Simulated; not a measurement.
# F2S2Ce2, PBE +U: a self-consistent calculation at fixed positions

Program: an electronic-structure code (development build), plane waves with its own PAW datasets. The cell is strained, with displaced atoms. It was generated, and needn't be a real material.

## Input

Lengths are in Å, energies in eV and positions fractional. Keys for the starting density, mixing and convergence are left out.

```yaml
crystal:
  lattice:
    - [4.075957, -0.01328, -0.000755]
    - [-0.01328, 4.091191, -0.010751]
    - [-0.001314, -0.018712, 7.142809]
  atoms:
    - { symbol: F, position: [0.673939, 0.234253, 0.975644] }
    - { symbol: F, position: [0.252399, 0.73746, 0.00565] }
    - { symbol: S, position: [0.247704, 0.183953, 0.684013] }
    - { symbol: S, position: [0.732989, 0.743621, 0.339639] }
    - { symbol: Ce, position: [0.254796, 0.282665, 0.173688] }
    - { symbol: Ce, position: [0.742631, 0.732061, 0.760513] }
kpoints:
  mp_grid: { grid: [5, 5, 3], shift: [0.5, 0.5, 0.0] }
magnetization:
  spin_polarized: false
scf:
  occupations: { method: fermi_dirac }
hamiltonian:
  pseudopotentials: { kind: paw }
  xc: pbe
  hubbard:
    projectors: all-electron-ortho-atomic
    sites: [{ species: Ce, l: f, u_eff: 3.74 }]
basis:
  ecutwfc: 420
```

## Result

- Free energy: -16579.7054 eV per cell, -2763.2842 eV per atom (its zero depends on the PAW datasets)
- Energy extrapolated to zero smearing: -16579.5699 eV per cell
- Valence electrons: 50
- k-points at the start of the run: 38
- Spin: not polarised

Electrons near each atom are the smooth valence density's integral over a sphere (radii in Å: F 0.96, S 1.32, Ce 1.40). The spheres may overlap, only waves up to 11 Å⁻¹ are summed, and the values aren't ionic charges.

| Atom | Electrons |
|---|---|
| F 1 | 6.75 |
| F 2 | 6.75 |
| S 3 | 5.39 |
| S 4 | 5.31 |
| Ce 5 | 9.26 |
| Ce 6 | 9.21 |

Eigenvalues of the Hubbard occupation matrices (for one spin):

- Ce 5 4f: 0.01 0.01 0.01 0.01 0.02 0.02 0.50
- Ce 6 4f: 0.01 0.01 0.01 0.01 0.02 0.02 0.51

Long-wave Fourier components of the smooth valence density, as the integral over the cell of the density times exp(-iG·r), in electrons:

| h k l | d, Å | Re | Im |
|---|---|---|---|
| 0 0 1 | 7.143 | 13.4 | 2.22 |
| 0 1 0 | 4.091 | -0.57 | 0.46 |
| 1 0 0 | 4.076 | -3.83 | -0.72 |
| 0 0 2 | 3.571 | -1.61 | -2.09 |
| 0 1 -1 | 3.558 | 2.89 | -4.72 |
| 0 1 1 | 3.542 | -4.83 | -0.81 |
| 1 0 -1 | 3.541 | 3.12 | -3.32 |
| 1 0 1 | 3.539 | -8.54 | -3.63 |
| 1 -1 0 | 2.897 | 3.02 | -1.84 |
| 1 1 0 | 2.878 | -3.21 | 2.15 |
| 0 1 -2 | 2.697 | 5.42 | -0.99 |
| 1 -1 1 | 2.688 | -7.75 | -0.89 |
| 1 0 -2 | 2.687 | 6.79 | -0.95 |
| 1 0 2 | 2.686 | -10.8 | -2.66 |

This state isn't known to be the ground state. Spin polarisation was switched off, and a magnetic state may lie much lower.
